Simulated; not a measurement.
# Mo2Bi2, HSE06: a self-consistent calculation at fixed positions

Program: an electronic-structure code (development build), plane waves with its own PAW datasets. The cell is a known structure type with other elements put in, at an estimated volume. It was generated, and needn't be a real material.

## Input

Lengths are in Å, energies in eV and positions fractional. Keys for the starting density, mixing and convergence are left out.

```yaml
crystal:
  lattice:
    - [4.679863, 0.0, 0.0]
    - [0.0, 4.679863, 0.0]
    - [0.0, 0.0, 3.482173]
  atoms:
    - { symbol: Mo, position: [0.0, 0.5, 0.5] }
    - { symbol: Mo, position: [0.5, 0.0, 0.5] }
    - { symbol: Bi, position: [0.0, 0.0, 0.0] }
    - { symbol: Bi, position: [0.5, 0.5, 0.0] }
kpoints:
  mp_grid: { grid: [3, 3, 3], shift: [0, 0, 0] }
magnetization:
  spin_polarized: false
scf:
  occupations: { method: fermi_dirac }
hamiltonian:
  pseudopotentials: { kind: paw }
  xc: hse06
basis:
  ecutwfc: 420
```

## Result

The hybrid ran on the mesh above. Its free energy and density were then corrected to a 4×4×5 mesh, by adding the change that a PBE run showed between the two meshes.

- Free energy: -34713.1087 eV per cell, -8678.2772 eV per atom (its zero depends on the PAW datasets)
- Valence electrons: 58
- k-points at the start of the run: 6
- Spin: not polarised

Electrons near each atom are the smooth valence density's integral over a sphere (radii in Å: Mo 1.40, Bi 1.40). The spheres may overlap, only waves up to 11 Å⁻¹ are summed, and the values aren't ionic charges.

| Atom | Electrons |
|---|---|
| Mo 1 | 12.62 |
| Mo 2 | 12.62 |
| Bi 3 | 13.10 |
| Bi 4 | 13.10 |

Long-wave Fourier components of the smooth valence density, as its integral over the cell times exp(-iG·r), in electrons:

| h k l | d, Å | Re | Im |
|---|---|---|---|
| 0 0 1 | 3.482 | 0.48 | 0.00 |
| 1 1 0 | 3.309 | 0.43 | 0.00 |
| 1 -1 0 | 3.309 | 0.43 | 0.00 |
| 1 1 1 | 2.399 | 23.4 | 0.00 |
| 1 1 -1 | 2.399 | 23.4 | 0.00 |
| 1 -1 1 | 2.399 | 23.4 | 0.00 |
| 1 -1 -1 | 2.399 | 23.4 | 0.00 |
| 0 2 0 | 2.340 | 22.6 | 0.00 |
| 2 0 0 | 2.340 | 22.6 | 0.00 |
| 0 2 1 | 1.942 | 0.13 | 0.00 |
| 0 2 -1 | 1.942 | 0.13 | 0.00 |
| 2 0 1 | 1.942 | 0.13 | 0.00 |
| 2 0 -1 | 1.942 | 0.13 | 0.00 |
| 0 0 2 | 1.741 | 13.1 | 0.00 |

This state isn't known to be the ground state.
